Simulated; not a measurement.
# C2H6, BLYP: a self-consistent calculation at fixed positions

Program: an electronic-structure code (development build), plane waves with its own PAW datasets. The system is an isolated atom, molecule or cluster in a periodic box.

## Input

Lengths are in Å, energies in eV and positions fractional. Keys for the starting density, mixing and convergence are left out.

```yaml
crystal:
  lattice:
    - [13.617763, 0.0, 0.0]
    - [0.0, 13.311707, 0.0]
    - [0.0, 0.0, 12.8545]
  atoms:
    - { symbol: C, position: [0.448629884, 0.47585721, 0.511664065] }
    - { symbol: C, position: [0.554658906, 0.502947567, 0.509700771] }
    - { symbol: H, position: [0.434497274, 0.415925925, 0.562764377] }
    - { symbol: H, position: [0.406578085, 0.543130513, 0.522137113] }
    - { symbol: H, position: [0.430212801, 0.445575152, 0.430719522] }
    - { symbol: H, position: [0.593421915, 0.464135275, 0.569280478] }
    - { symbol: H, position: [0.590310631, 0.485017428, 0.433324062] }
    - { symbol: H, position: [0.561691321, 0.584074075, 0.522364948] }
kpoints:
  mp_grid: { grid: [1, 1, 1], shift: [0.0, 0.0, 0.0] }
magnetization:
  spin_polarized: false
scf:
  occupations: { method: fermi_dirac }
  lower_state_search: "off"
hamiltonian:
  pseudopotentials: { kind: paw }
  xc: blyp
basis:
  ecutwfc: 420
```

## Result

- Free energy: -600.4148 eV per cell, -75.0519 eV per atom (its zero depends on the PAW datasets)
- Energy extrapolated to zero smearing: -600.4148 eV per cell
- Valence electrons: 14
- k-points at the start of the run: 1
- Spin: not polarised

Electrons near each atom are the smooth valence density's integral over a sphere (radii in Å: C 1.06, H 0.66). The spheres may overlap, only waves up to 11 Å⁻¹ are summed, and the values aren't ionic charges.

| Atom | Electrons |
|---|---|
| C 1 | 4.69 |
| C 2 | 4.67 |
| H 3 | 0.93 |
| H 4 | 0.91 |
| H 5 | 0.83 |
| H 6 | 0.92 |
| H 7 | 0.85 |
| H 8 | 0.88 |

Long-wave Fourier components of the smooth valence density, as its integral over the cell times exp(-iG·r), in electrons:

| h k l | d, Å | Re | Im |
|---|---|---|---|
| 1 0 0 | 13.618 | -12.5 | 0.17 |
| 0 1 0 | 13.312 | -13.2 | -0.89 |
| 0 0 1 | 12.854 | -13.3 | 0.77 |
| 1 1 0 | 9.519 | 11.4 | 0.60 |
| 1 -1 0 | 9.519 | 12.2 | -1.00 |
| 1 0 1 | 9.348 | 11.8 | -0.83 |
| 1 0 -1 | 9.348 | 11.9 | 0.55 |
| 0 1 1 | 9.247 | 12.6 | 0.09 |
| 0 1 -1 | 9.247 | 12.5 | 1.48 |
| 1 1 1 | 7.650 | -10.8 | 0.08 |
| 1 1 -1 | 7.650 | -10.8 | -1.15 |
| 1 -1 1 | 7.650 | -11.6 | 1.51 |
| 1 -1 -1 | 7.650 | -11.6 | 0.25 |
| 2 0 0 | 6.809 | 8.58 | -0.21 |

This state isn't known to be the ground state.
